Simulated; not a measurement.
# NaRhRb2F6, r2SCAN: a self-consistent calculation at fixed positions

Program: an electronic-structure code (development build), plane waves with its own PAW datasets. The cell is strained, with displaced atoms. It was generated, and needn't be a real material.

## Input

Lengths are in Å, energies in eV and positions fractional. Keys for the starting density, mixing and convergence are left out.

```yaml
crystal:
  lattice:
    - [-0.002333, 4.323434, 4.321742]
    - [4.324358, -0.000575, 4.319983]
    - [4.335569, 4.332887, -0.011786]
  atoms:
    - { symbol: Na, position: [0.486727, 0.495225, 0.506621] }
    - { symbol: Rh, position: [0.988323, 0.008826, 0.998853] }
    - { symbol: Rb, position: [0.245819, 0.248602, 0.260563] }
    - { symbol: Rb, position: [0.74064, 0.759533, 0.752491] }
    - { symbol: F, position: [0.762929, 0.2318, 0.250112] }
    - { symbol: F, position: [0.240096, 0.758531, 0.222774] }
    - { symbol: F, position: [0.228569, 0.762067, 0.779859] }
    - { symbol: F, position: [0.77516, 0.224506, 0.76028] }
    - { symbol: F, position: [0.232375, 0.24483, 0.762701] }
    - { symbol: F, position: [0.756666, 0.784664, 0.229358] }
kpoints:
  mp_grid: { grid: [4, 4, 4], shift: [0.0, 0.0, 0.5] }
magnetization:
  spin_polarized: false
scf:
  occupations: { method: fermi_dirac, width: 0.0246 }
  lower_state_search: "off"
hamiltonian:
  pseudopotentials: { kind: paw }
  xc: r2scan
basis:
  ecutwfc: 500
```

## Result

- Free energy: -19327.3257 eV per cell, -1932.7326 eV per atom (its zero depends on the PAW datasets)
- Energy extrapolated to zero smearing: -19327.3257 eV per cell
- Valence electrons: 86
- k-points at the start of the run: 32
- Spin: not polarised

Electrons near each atom are the smooth valence density's integral over a sphere (radii in Å: Na 1.40, Rh 1.40, Rb 1.40, F 0.96). The spheres may overlap, only waves up to 11 Å⁻¹ are summed, and the values aren't ionic charges.

| Atom | Electrons |
|---|---|
| Na 1 | 8.38 |
| Rh 2 | 16.38 |
| Rb 3 | 7.45 |
| Rb 4 | 7.45 |
| F 5 | 6.71 |
| F 6 | 6.71 |
| F 7 | 6.72 |
| F 8 | 6.74 |
| F 9 | 6.71 |
| F 10 | 6.73 |

Long-wave Fourier components of the smooth valence density, as its integral over the cell times exp(-iG·r), in electrons:

| h k l | d, Å | Re | Im |
|---|---|---|---|
| 0 0 1 | 5.011 | 9.91 | 0.43 |
| 1 0 0 | 4.996 | 9.72 | 0.33 |
| 0 1 0 | 4.994 | 10.8 | -1.07 |
| 1 1 1 | 4.993 | 10.1 | -0.27 |
| 0 1 1 | 4.331 | 21.5 | 1.50 |
| 1 0 1 | 4.328 | 21.6 | 1.18 |
| 1 1 0 | 4.327 | 21.6 | 2.26 |
| 1 0 -1 | 3.066 | 15.1 | -0.29 |
| 1 1 2 | 3.065 | 15.4 | 0.25 |
| 0 1 -1 | 3.064 | 15.3 | 2.49 |
| 1 -1 0 | 3.058 | 15.1 | 4.75 |
| 2 1 1 | 3.057 | 15.1 | 1.89 |
| 1 2 1 | 3.056 | 15.1 | 2.88 |
| 0 1 2 | 2.616 | 2.51 | 0.59 |

This state isn't known to be the ground state.
